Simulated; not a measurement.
# LuB2Ru2, PBE: a self-consistent calculation at fixed positions

Program: an electronic-structure code (development build), plane waves with its own PAW datasets. The cell is a known structure type with other elements put in, at an estimated volume. It was generated, and needn't be a real material.

## Input

Lengths are in Å, energies in eV and positions fractional. Keys for the starting density, mixing and convergence are left out.

```yaml
crystal:
  lattice:
    - [0.0, 3.818317, 0.0]
    - [3.818317, 0.0, 0.0]
    - [1.909159, 1.909159, -4.347113]
  atoms:
    - { symbol: Lu, position: [0.0, 0.0, 0.0] }
    - { symbol: B, position: [0.378, 0.378, 0.244] }
    - { symbol: B, position: [0.622, 0.622, 0.756] }
    - { symbol: Ru, position: [0.75, 0.25, 0.5] }
    - { symbol: Ru, position: [0.25, 0.75, 0.5] }
kpoints:
  mp_grid: { grid: [5, 5, 4], shift: [0.5, 0.5, 0.5] }
magnetization:
  spin_polarized: false
scf:
  occupations: { method: fermi_dirac }
  lower_state_search: "off"
hamiltonian:
  pseudopotentials: { kind: paw }
  xc: pbe
basis:
  ecutwfc: 420
```

## Result

- Free energy: -26803.6988 eV per cell, -5360.7398 eV per atom (its zero depends on the PAW datasets)
- Energy extrapolated to zero smearing: -26803.6442 eV per cell
- Valence electrons: 63
- k-points at the start of the run: 30
- Spin: not polarised

Electrons near each atom are the smooth valence density's integral over a sphere (radii in Å: Lu 1.40, B 1.15, Ru 1.40). The spheres may overlap, only waves up to 11 Å⁻¹ are summed, and the values aren't ionic charges.

| Atom | Electrons |
|---|---|
| Lu 1 | 23.05 |
| B 2 | 2.95 |
| B 3 | 2.95 |
| Ru 4 | 15.64 |
| Ru 5 | 15.64 |

Long-wave Fourier components of the smooth valence density, as the integral over the cell of the density times exp(-iG·r), in electrons:

| h k l | d, Å | Re | Im |
|---|---|---|---|
| 0 0 1 | 4.347 | -4.34 | 0.00 |
| 0 1 0 | 3.496 | 16.2 | 0.00 |
| 0 1 1 | 3.496 | 16.2 | 0.00 |
| 1 0 0 | 3.496 | 16.2 | 0.00 |
| 1 0 1 | 3.496 | 16.2 | 0.00 |
| 1 1 1 | 2.700 | 0.97 | 0.00 |
| 1 -1 0 | 2.700 | 0.97 | 0.00 |
| 0 1 2 | 2.308 | 15.4 | 0.00 |
| 0 1 -1 | 2.308 | 15.4 | 0.00 |
| 1 0 2 | 2.308 | 15.4 | 0.00 |
| 1 0 -1 | 2.308 | 15.4 | 0.00 |
| 1 1 0 | 2.294 | 28.5 | 0.00 |
| 1 -1 1 | 2.294 | 28.5 | 0.00 |
| 1 -1 -1 | 2.294 | 28.5 | 0.00 |

This state isn't known to be the ground state.
